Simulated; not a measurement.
# Si2SrRu2, PBE: a self-consistent calculation at fixed positions

Program: an electronic-structure code (development build), plane waves with its own PAW datasets. The cell is a known structure type with other elements put in, then strained and with its atoms displaced. It was generated, and needn't be a real material.

## Input

Lengths are in Å, energies in eV and positions fractional. Keys for the starting density, mixing and convergence are left out.

```yaml
crystal:
  lattice:
    - [-0.006071, 4.307779, 0.063957]
    - [4.270789, -0.006071, -0.02577]
    - [2.161884, 2.077578, -4.837016]
  atoms:
    - { symbol: Si, position: [0.370698, 0.37461, 0.282063] }
    - { symbol: Si, position: [0.613445, 0.626375, 0.760086] }
    - { symbol: Sr, position: [0.993193, 0.970696, 0.009964] }
    - { symbol: Ru, position: [0.755848, 0.230891, 0.528175] }
    - { symbol: Ru, position: [0.273769, 0.780714, 0.507969] }
kpoints:
  mp_grid: { grid: [5, 5, 4], shift: [0.5, 0.0, 0.5] }
magnetization:
  spin_polarized: false
scf:
  occupations: { method: fermi_dirac }
  lower_state_search: "off"
hamiltonian:
  pseudopotentials: { kind: paw }
  xc: pbe
basis:
  ecutwfc: 420
```

## Result

- Free energy: -16576.0419 eV per cell, -3315.2084 eV per atom (its zero depends on the PAW datasets)
- Energy extrapolated to zero smearing: -16576.0059 eV per cell
- Valence electrons: 50
- k-points at the start of the run: 50
- Spin: not polarised

Electrons near each atom are the smooth valence density's integral over a sphere (radii in Å: Si 1.40, Sr 1.40, Ru 1.40). The spheres may overlap, only waves up to 11 Å⁻¹ are summed, and the values aren't ionic charges.

| Atom | Electrons |
|---|---|
| Si 1 | 3.79 |
| Si 2 | 3.79 |
| Sr 3 | 8.15 |
| Ru 4 | 15.32 |
| Ru 5 | 15.35 |

Long-wave Fourier components of the smooth valence density, as its integral over the cell times exp(-iG·r), in electrons:

| h k l | d, Å | Re | Im |
|---|---|---|---|
| 0 0 1 | 4.854 | -19.3 | 2.57 |
| 1 0 0 | 3.981 | 1.97 | 0.26 |
| 0 1 1 | 3.926 | 1.37 | 1.42 |
| 1 0 1 | 3.893 | 3.49 | 0.12 |
| 0 1 0 | 3.892 | 7.00 | 1.00 |
| 1 -1 0 | 3.036 | -12.6 | 0.58 |
| 1 1 1 | 3.028 | -11.9 | 5.27 |
| 1 0 -1 | 2.625 | 6.90 | 0.64 |
| 1 -1 -1 | 2.609 | 20.5 | 0.64 |
| 0 1 2 | 2.594 | 5.31 | -0.19 |
| 1 1 0 | 2.584 | 19.7 | -1.25 |
| 0 1 -1 | 2.564 | 1.01 | 0.76 |
| 1 1 2 | 2.555 | 18.7 | -5.30 |
| 1 0 2 | 2.551 | 5.75 | -0.88 |

This state isn't known to be the ground state.
